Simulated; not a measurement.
# Cs4Cl4, PBE: a self-consistent calculation at fixed positions

Program: an electronic-structure code (development build), plane waves with its own PAW datasets. The cell is a slab in vacuum. It was generated, and needn't be a real material.

## Input

Lengths are in Å, energies in eV and positions fractional. Keys for the starting density, mixing and convergence are left out.

```yaml
crystal:
  lattice:
    - [4.29645, 0.0, 0.0]
    - [-0.03151, 4.045946, 0.0]
    - [0.0, 0.0, 22.782602]
  atoms:
    - { symbol: Cs, position: [0.922872, 0.016214, 0.126881] }
    - { symbol: Cs, position: [0.017189, 0.059069, 0.305214] }
    - { symbol: Cs, position: [0.051968, 0.151131, 0.469835] }
    - { symbol: Cs, position: [0.088985, 0.021252, 0.671178] }
    - { symbol: Cl, position: [0.458945, 0.537139, 0.035529] }
    - { symbol: Cl, position: [0.495676, 0.518268, 0.215523] }
    - { symbol: Cl, position: [0.537406, 0.680279, 0.40155] }
    - { symbol: Cl, position: [0.613061, 0.55688, 0.576135] }
kpoints:
  mp_grid: { grid: [4, 5, 1], shift: [0.0, 0.0, 0.0] }
magnetization:
  spin_polarized: false
scf:
  occupations: { method: fermi_dirac }
  lower_state_search: "off"
hamiltonian:
  pseudopotentials: { kind: paw }
  xc: pbe
basis:
  ecutwfc: 420
```

## Result

- Free energy: -27014.0413 eV per cell, -3376.7552 eV per atom (its zero depends on the PAW datasets)
- Energy extrapolated to zero smearing: -27013.9916 eV per cell
- Valence electrons: 64
- k-points at the start of the run: 11
- Spin: not polarised

Electrons near each atom are the smooth valence density's integral over a sphere (radii in Å: Cs 1.40, Cl 1.28). The spheres may overlap, only waves up to 11 Å⁻¹ are summed, and the values aren't ionic charges.

| Atom | Electrons |
|---|---|
| Cs 1 | 6.69 |
| Cs 2 | 6.69 |
| Cs 3 | 6.71 |
| Cs 4 | 6.67 |
| Cl 5 | 6.09 |
| Cl 6 | 6.21 |
| Cl 7 | 6.24 |
| Cl 8 | 6.18 |

Long-wave Fourier components of the smooth valence density, as its integral over the cell times exp(-iG·r), in electrons:

| h k l | d, Å | Re | Im |
|---|---|---|---|
| 0 0 1 | 22.783 | -13.1 | -17.7 |
| 0 0 2 | 11.391 | 3.01 | -11.6 |
| 0 0 3 | 7.594 | 4.20 | -4.29 |
| 0 0 4 | 5.696 | -2.22 | 2.28 |
| 0 0 5 | 4.556 | 1.19 | -7.62 |
| 1 0 0 | 4.296 | -0.65 | 0.69 |
| 1 0 1 | 4.222 | -1.71 | 1.55 |
| 1 0 -1 | 4.222 | -5.44 | -2.84 |
| 0 1 0 | 4.046 | 0.07 | 1.25 |
| 1 0 2 | 4.020 | -3.24 | 1.33 |
| 1 0 -2 | 4.020 | -7.16 | 1.70 |
| 0 1 1 | 3.984 | -2.50 | 1.35 |
| 0 1 -1 | 3.984 | -3.45 | -0.67 |
| 0 1 2 | 3.813 | -6.87 | 2.30 |

This state isn't known to be the ground state.
